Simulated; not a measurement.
# Al3Pr2Si2, PBE: a self-consistent calculation at fixed positions

Program: an electronic-structure code (development build), plane waves with its own PAW datasets. The cell is a known structure type with other elements put in, then strained and with its atoms displaced. It was generated, and needn't be a real material.

## Input

Lengths are in Å, energies in eV and positions fractional. Keys for the starting density, mixing and convergence are left out.

```yaml
crystal:
  lattice:
    - [-0.047949, 4.219108, 0.038758]
    - [5.132297, -2.169649, 0.05935]
    - [1.108505, -0.076538, -6.643531]
  atoms:
    - { symbol: Al, position: [0.977894, 0.96324, 0.03559] }
    - { symbol: Pr, position: [0.644596, 0.220383, 0.700847] }
    - { symbol: Pr, position: [0.288102, 0.719853, 0.294276] }
    - { symbol: Al, position: [0.271142, 0.596137, 0.884859] }
    - { symbol: Al, position: [0.685981, 0.400861, 0.073546] }
    - { symbol: Si, position: [0.154224, 0.21517, 0.387305] }
    - { symbol: Si, position: [0.811496, 0.755199, 0.656192] }
kpoints:
  mp_grid: { grid: [5, 4, 3], shift: [0.0, 0.0, 0.5] }
magnetization:
  spin_polarized: false
scf:
  occupations: { method: fermi_dirac }
  lower_state_search: "off"
hamiltonian:
  pseudopotentials: { kind: paw }
  xc: pbe
basis:
  ecutwfc: 420
```

## Result

- Free energy: -16753.5686 eV per cell, -2393.3669 eV per atom (its zero depends on the PAW datasets)
- Energy extrapolated to zero smearing: -16753.1831 eV per cell
- Valence electrons: 43
- k-points at the start of the run: 31
- Spin: not polarised

Electrons near each atom are the smooth valence density's integral over a sphere (radii in Å: Al 1.40, Pr 1.40, Si 1.40). The spheres may overlap, only waves up to 11 Å⁻¹ are summed, and the values aren't ionic charges.

| Atom | Electrons |
|---|---|
| Al 1 | 2.09 |
| Pr 2 | 10.57 |
| Pr 3 | 10.61 |
| Al 4 | 2.22 |
| Al 5 | 2.17 |
| Si 6 | 3.28 |
| Si 7 | 3.30 |

Long-wave Fourier components of the smooth valence density, as its integral over the cell times exp(-iG·r), in electrons:

| h k l | d, Å | Re | Im |
|---|---|---|---|
| 0 0 1 | 6.659 | -4.54 | 0.46 |
| 0 1 0 | 5.051 | -0.60 | 0.42 |
| 0 1 1 | 4.348 | 10.8 | 3.08 |
| 1 -1 0 | 3.920 | -9.83 | -0.49 |
| 1 0 0 | 3.865 | -4.13 | -1.12 |
| 0 1 -1 | 3.763 | -11.4 | -1.28 |
| 1 -1 -1 | 3.495 | -3.73 | -0.35 |
| 1 0 1 | 3.401 | -11.1 | -2.09 |
| 0 0 2 | 3.329 | -9.72 | -0.42 |
| 1 0 -1 | 3.287 | 12.8 | 2.96 |
| 1 -1 1 | 3.272 | 7.00 | -0.10 |
| 0 1 2 | 2.992 | -4.09 | -2.06 |
| 1 -2 0 | 2.657 | 4.15 | -0.70 |
| 1 -1 -2 | 2.638 | 9.73 | 0.07 |

This state isn't known to be the ground state.
